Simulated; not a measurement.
# Tl4O6C2, PBE: a self-consistent calculation at fixed positions

Program: an electronic-structure code (development build), plane waves with its own PAW datasets. The cell is a slab in vacuum. It was generated, and needn't be a real material.

## Input

Lengths are in Å, energies in eV and positions fractional. Keys for the starting density, mixing and convergence are left out.

```yaml
crystal:
  lattice:
    - [7.101992, 0.0, 0.0]
    - [-0.864763, 5.997134, 0.0]
    - [0.0, 0.0, 18.93808424]
  atoms:
    - { symbol: Tl, position: [0.426314, 0.538081, 0.55733829] }
    - { symbol: Tl, position: [0.209227, 0.095374, 0.43751762] }
    - { symbol: Tl, position: [0.711117, 0.432085, 0.41858943] }
    - { symbol: Tl, position: [0.948453, 0.210772, 0.58141057] }
    - { symbol: O, position: [0.694134, 0.920174, 0.55547913] }
    - { symbol: O, position: [0.781319, 0.586832, 0.52394052] }
    - { symbol: O, position: [0.938692, 0.72746, 0.41973493] }
    - { symbol: O, position: [0.861015, 0.052434, 0.45767738] }
    - { symbol: O, position: [0.570341, 0.86839, 0.45643439] }
    - { symbol: O, position: [0.105552, 0.759648, 0.52034255] }
    - { symbol: C, position: [0.729328, 0.972101, 0.48738806] }
    - { symbol: C, position: [0.939308, 0.680724, 0.49312471] }
kpoints:
  mp_grid: { grid: [3, 3, 1], shift: [0.5, 0.0, 0.0] }
magnetization:
  spin_polarized: false
scf:
  occupations: { method: fermi_dirac }
hamiltonian:
  pseudopotentials: { kind: paw }
  xc: pbe
basis:
  ecutwfc: 420
```

## Result

- Free energy: -49676.1999 eV per cell, -4139.6833 eV per atom (its zero depends on the PAW datasets)
- Energy extrapolated to zero smearing: -49676.1989 eV per cell
- Valence electrons: 96
- k-points at the start of the run: 5
- Spin: not polarised

Electrons near each atom are the smooth valence density's integral over a sphere (radii in Å: Tl 1.40, O 0.95, C 1.06). The spheres may overlap, only waves up to 11 Å⁻¹ are summed, and the values aren't ionic charges.

| Atom | Electrons |
|---|---|
| Tl 1 | 11.10 |
| Tl 2 | 11.13 |
| Tl 3 | 11.34 |
| Tl 4 | 11.20 |
| O 5 | 5.85 |
| O 6 | 5.90 |
| O 7 | 5.77 |
| O 8 | 6.19 |
| O 9 | 5.82 |
| O 10 | 5.85 |
| C 11 | 6.31 |
| C 12 | 5.36 |

Long-wave Fourier components of the smooth valence density, as its integral over the cell times exp(-iG·r), in electrons:

| h k l | d, Å | Re | Im |
|---|---|---|---|
| 0 0 1 | 18.938 | -87.9 | -3.32 |
| 0 0 2 | 9.469 | 66.4 | 5.57 |
| 1 0 0 | 7.029 | 10.9 | 19.9 |
| 1 0 1 | 6.590 | -7.43 | -18.3 |
| 1 0 -1 | 6.590 | -11.8 | -18.0 |
| 0 0 3 | 6.313 | -38.0 | -6.07 |
| 0 1 0 | 5.997 | 2.03 | 4.50 |
| 0 1 1 | 5.717 | -1.34 | -7.88 |
| 0 1 -1 | 5.717 | -3.64 | -3.51 |
| 1 0 2 | 5.644 | 2.95 | 14.1 |
| 1 0 -2 | 5.644 | 10.0 | 12.6 |
| 0 1 2 | 5.066 | 2.14 | 13.5 |
| 0 1 -2 | 5.066 | 4.93 | 3.80 |
| 1 -1 0 | 4.922 | 13.5 | 0.87 |

This state isn't known to be the ground state.
